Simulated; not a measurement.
# Lu4Si4Mn4, a composed functional: a self-consistent calculation at fixed positions

Program: an electronic-structure code (development build), plane waves with its own PAW datasets. The cell is disordered. It was generated, and needn't be a real material.

## Input

Lengths are in Å, energies in eV and positions fractional. Keys for the starting density, mixing and convergence are left out.

```yaml
crystal:
  lattice:
    - [6.451556, -0.256242, 0.617832]
    - [-0.062493, 5.626996, 0.414442]
    - [0.126328, 1.03169, 6.76966]
  atoms:
    - { symbol: Lu, position: [0.830637, 0.55226, 0.620753] }
    - { symbol: Lu, position: [0.801832, 0.931264, 0.897484] }
    - { symbol: Lu, position: [0.304965, 0.655775, 0.535224] }
    - { symbol: Lu, position: [0.381787, 0.109572, 0.716583] }
    - { symbol: Si, position: [0.299432, 0.652127, 0.95144] }
    - { symbol: Si, position: [0.011486, 0.144846, 0.536079] }
    - { symbol: Si, position: [0.000178, 0.952351, 0.27523] }
    - { symbol: Si, position: [0.961699, 0.573831, 0.216251] }
    - { symbol: Mn, position: [0.579268, 0.339807, 0.986048] }
    - { symbol: Mn, position: [0.244952, 0.301547, 0.234353] }
    - { symbol: Mn, position: [0.60569, 0.405428, 0.337385] }
    - { symbol: Mn, position: [0.625528, 0.970538, 0.285311] }
kpoints:
  mp_grid: { grid: [3, 4, 3], shift: [0.0, 0.0, 0.5] }
magnetization:
  spin_polarized: false
scf:
  occupations: { method: fermi_dirac, width: 0.0236 }
  lower_state_search: "off"
hamiltonian:
  pseudopotentials: { kind: paw }
  xc:
    exchange: { pbe: { weight: 1.0, kappa: 0.941, mu: 0.1512 } }
    correlation: pbe
basis:
  ecutwfc: 420
```

## Result

- Free energy: -76551.5915 eV per cell, -6379.2993 eV per atom (its zero depends on the PAW datasets)
- Energy extrapolated to zero smearing: -76551.5725 eV per cell
- Valence electrons: 176
- k-points at the start of the run: 19
- Spin: not polarised

Electrons near each atom are the smooth valence density's integral over a sphere (radii in Å: Lu 1.40, Si 1.40, Mn 1.40). The spheres may overlap, only waves up to 11 Å⁻¹ are summed, and the values aren't ionic charges.

| Atom | Electrons |
|---|---|
| Lu 1 | 23.02 |
| Lu 2 | 22.93 |
| Lu 3 | 22.96 |
| Lu 4 | 22.96 |
| Si 5 | 3.22 |
| Si 6 | 3.51 |
| Si 7 | 3.65 |
| Si 8 | 3.51 |
| Mn 9 | 14.42 |
| Mn 10 | 14.67 |
| Mn 11 | 14.49 |
| Mn 12 | 14.33 |

Long-wave Fourier components of the smooth valence density, as the integral over the cell of the density times exp(-iG·r), in electrons:

| h k l | d, Å | Re | Im |
|---|---|---|---|
| 0 0 1 | 6.629 | -20.3 | 14.3 |
| 1 0 0 | 6.434 | -30.1 | 13.3 |
| 0 1 0 | 5.488 | -5.19 | -6.36 |
| 1 0 1 | 4.920 | -1.55 | 27.6 |
| 0 1 1 | 4.801 | 15.7 | -5.97 |
| 1 0 -1 | 4.364 | 4.19 | 15.1 |
| 1 -1 0 | 4.326 | 5.37 | -17.3 |
| 1 1 0 | 4.039 | -13.3 | 25.5 |
| 1 1 1 | 3.896 | 6.89 | 14.3 |
| 0 1 -1 | 3.820 | 41.3 | -26.6 |
| 1 -1 -1 | 3.801 | 0.70 | 13.7 |
| 1 -1 1 | 3.467 | 44.7 | -1.27 |
| 0 0 2 | 3.315 | -9.23 | -1.49 |
| 2 0 0 | 3.217 | -35.6 | 25.2 |

This state isn't known to be the ground state. Spin polarisation was switched off, and a magnetic state may lie much lower.
